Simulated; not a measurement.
# W2Cu2O8, PBE +U: a self-consistent calculation at fixed positions

Program: an electronic-structure code (development build), plane waves with its own PAW datasets. The cell matches entry 4000809 of the Crystallography Open Database, at 0.981 times its volume per atom.

## Input

Lengths are in Å, energies in eV and positions fractional. Keys for the starting density, mixing and convergence are left out.

```yaml
crystal:
  lattice:
    - [4.67863039, 0.0, 0.0]
    - [0.72637029, 5.75793517, 0.0]
    - [-0.20916698, -0.1247171, 4.84742083]
  atoms:
    - { symbol: W, position: [0.02117, 0.17347, 0.25421], spin: 1.0 }
    - { symbol: W, position: [0.97883, 0.82653, 0.74579], spin: -1.0 }
    - { symbol: Cu, position: [0.4953, 0.6601, 0.2453], spin: 1.0 }
    - { symbol: Cu, position: [0.5047, 0.3399, 0.7547], spin: -1.0 }
    - { symbol: O, position: [0.249, 0.3519, 0.4239] }
    - { symbol: O, position: [0.751, 0.6481, 0.5761] }
    - { symbol: O, position: [0.2162, 0.8811, 0.4276] }
    - { symbol: O, position: [0.7838, 0.1189, 0.5724] }
    - { symbol: O, position: [0.7362, 0.3801, 0.097] }
    - { symbol: O, position: [0.2638, 0.6199, 0.903] }
    - { symbol: O, position: [0.779, 0.9073, 0.0502] }
    - { symbol: O, position: [0.221, 0.0927, 0.9498] }
kpoints:
  mp_grid: { grid: [4, 3, 4], shift: [0.0, 0.0, 0.0] }
magnetization:
  spin_polarized: true
scf:
  occupations: { method: cold, width: 0.1714 }
hamiltonian:
  pseudopotentials: { kind: paw }
  xc: pbe
  hubbard:
    projectors: all-electron-ortho-atomic
    sites:
      - { species: Cu, l: d, u_eff: 6.85 }
      - { species: W, l: d, u_eff: 2.17 }
basis:
  ecutwfc: 420
```

## Result

- Free energy: -38551.2283 eV per cell, -3212.6024 eV per atom (its zero depends on the PAW datasets)
- Energy extrapolated to zero smearing: -38551.2283 eV per cell
- Valence electrons: 114
- k-points at the start of the run: 26
- Spin: collinear
- Total spin moment of the cell: about 0.0 μB

Electrons near each atom are the smooth valence density's integral over a sphere (radii in Å: W 1.40, Cu 1.40, O 0.95). The spheres may overlap, only waves up to 11 Å⁻¹ are summed, and the values aren't ionic charges. The spin moments are the program's own, from other spheres that don't overlap.

| Atom | Electrons | Spin moment, μB |
|---|---|---|
| W 1 | 13.81 | 0.00 |
| W 2 | 13.81 | 0.00 |
| Cu 3 | 18.87 | 0.71 |
| Cu 4 | 18.87 | -0.71 |
| O 5 | 5.83 | -0.04 |
| O 6 | 5.83 | 0.04 |
| O 7 | 5.82 | 0.04 |
| O 8 | 5.82 | -0.04 |
| O 9 | 5.80 | -0.01 |
| O 10 | 5.80 | 0.01 |
| O 11 | 5.80 | 0.00 |
| O 12 | 5.80 | 0.00 |

Long-wave Fourier components of the smooth valence density, as its integral over the cell times exp(-iG·r), in electrons:

| h k l | d, Å | Re | Im |
|---|---|---|---|
| 0 1 0 | 5.756 | -5.44 | 0.00 |
| 0 0 1 | 4.847 | 0.30 | 0.00 |
| 1 0 0 | 4.638 | -9.88 | 0.00 |
| 1 1 0 | 3.853 | 27.4 | 0.00 |
| 0 1 -1 | 3.756 | -8.10 | 0.00 |
| 0 1 1 | 3.662 | 8.12 | 0.00 |
| 1 0 -1 | 3.420 | 1.02 | 0.00 |
| 1 -1 0 | 3.411 | 28.1 | 0.00 |
| 1 0 1 | 3.287 | -5.28 | 0.00 |
| 1 1 -1 | 3.092 | 40.9 | 0.00 |
| 1 1 1 | 2.945 | -35.1 | 0.00 |
| 0 2 0 | 2.878 | -17.7 | 0.00 |
| 1 -1 -1 | 2.808 | -32.5 | 0.00 |
| 1 -1 1 | 2.772 | 31.1 | 0.00 |

This state isn't known to be the ground state.
